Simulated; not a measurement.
# Dy2Ag4, PBE: a self-consistent calculation at fixed positions

Program: an electronic-structure code (development build), plane waves with its own PAW datasets. The cell is strained, with displaced atoms. It was generated, and needn't be a real material.

## Input

Lengths are in Å, energies in eV and positions fractional. Keys for the starting density, mixing and convergence are left out.

```yaml
crystal:
  lattice:
    - [0.106289, 7.106895, -0.158569]
    - [3.821903, 0.053145, -0.053458]
    - [2.004205, 1.902192, -4.68575]
  atoms:
    - { symbol: Dy, position: [0.008675, 0.01483, 0.016046] }
    - { symbol: Dy, position: [0.44614, 0.011187, 0.002347] }
    - { symbol: Ag, position: [0.178485, 0.307679, 0.309966] }
    - { symbol: Ag, position: [0.643566, 0.299353, 0.38516] }
    - { symbol: Ag, position: [0.339477, 0.712695, 0.637622] }
    - { symbol: Ag, position: [0.85698, 0.712335, 0.602986] }
kpoints:
  mp_grid: { grid: [3, 5, 4], shift: [0.5, 0.0, 0.0] }
magnetization:
  spin_polarized: false
scf:
  occupations: { method: fermi_dirac }
  lower_state_search: "off"
hamiltonian:
  pseudopotentials: { kind: paw }
  xc: pbe
basis:
  ecutwfc: 420
```

## Result

- Free energy: -51566.1447 eV per cell, -8594.3574 eV per atom (its zero depends on the PAW datasets)
- Energy extrapolated to zero smearing: -51565.3479 eV per cell
- Valence electrons: 116
- k-points at the start of the run: 31
- Spin: not polarised

Electrons near each atom are the smooth valence density's integral over a sphere (radii in Å: Dy 1.40, Ag 1.40). The spheres may overlap, only waves up to 11 Å⁻¹ are summed, and the values aren't ionic charges.

| Atom | Electrons |
|---|---|
| Dy 1 | 17.99 |
| Dy 2 | 18.07 |
| Ag 3 | 18.28 |
| Ag 4 | 18.12 |
| Ag 5 | 18.21 |
| Ag 6 | 18.10 |

Long-wave Fourier components of the smooth valence density, as its integral over the cell times exp(-iG·r), in electrons:

| h k l | d, Å | Re | Im |
|---|---|---|---|
| 1 0 0 | 6.533 | -0.69 | -9.99 |
| 1 0 1 | 4.752 | 0.77 | -13.4 |
| 0 0 1 | 4.615 | -8.68 | -5.43 |
| 0 1 1 | 3.564 | -2.11 | -5.85 |
| 0 1 0 | 3.495 | 12.1 | -1.46 |
| 1 1 1 | 3.374 | -1.17 | -5.17 |
| 2 0 1 | 3.362 | -0.21 | 4.49 |
| 1 -1 0 | 3.270 | 1.71 | -7.25 |
| 2 0 0 | 3.266 | 3.52 | 8.57 |
| 1 0 -1 | 3.219 | 4.80 | -8.19 |
| 1 -1 -1 | 2.930 | 1.90 | 8.46 |
| 1 1 0 | 2.923 | 0.08 | -0.60 |
| 2 1 1 | 2.637 | 65.2 | 2.65 |
| 2 -1 0 | 2.565 | 62.9 | 7.14 |

This state isn't known to be the ground state.
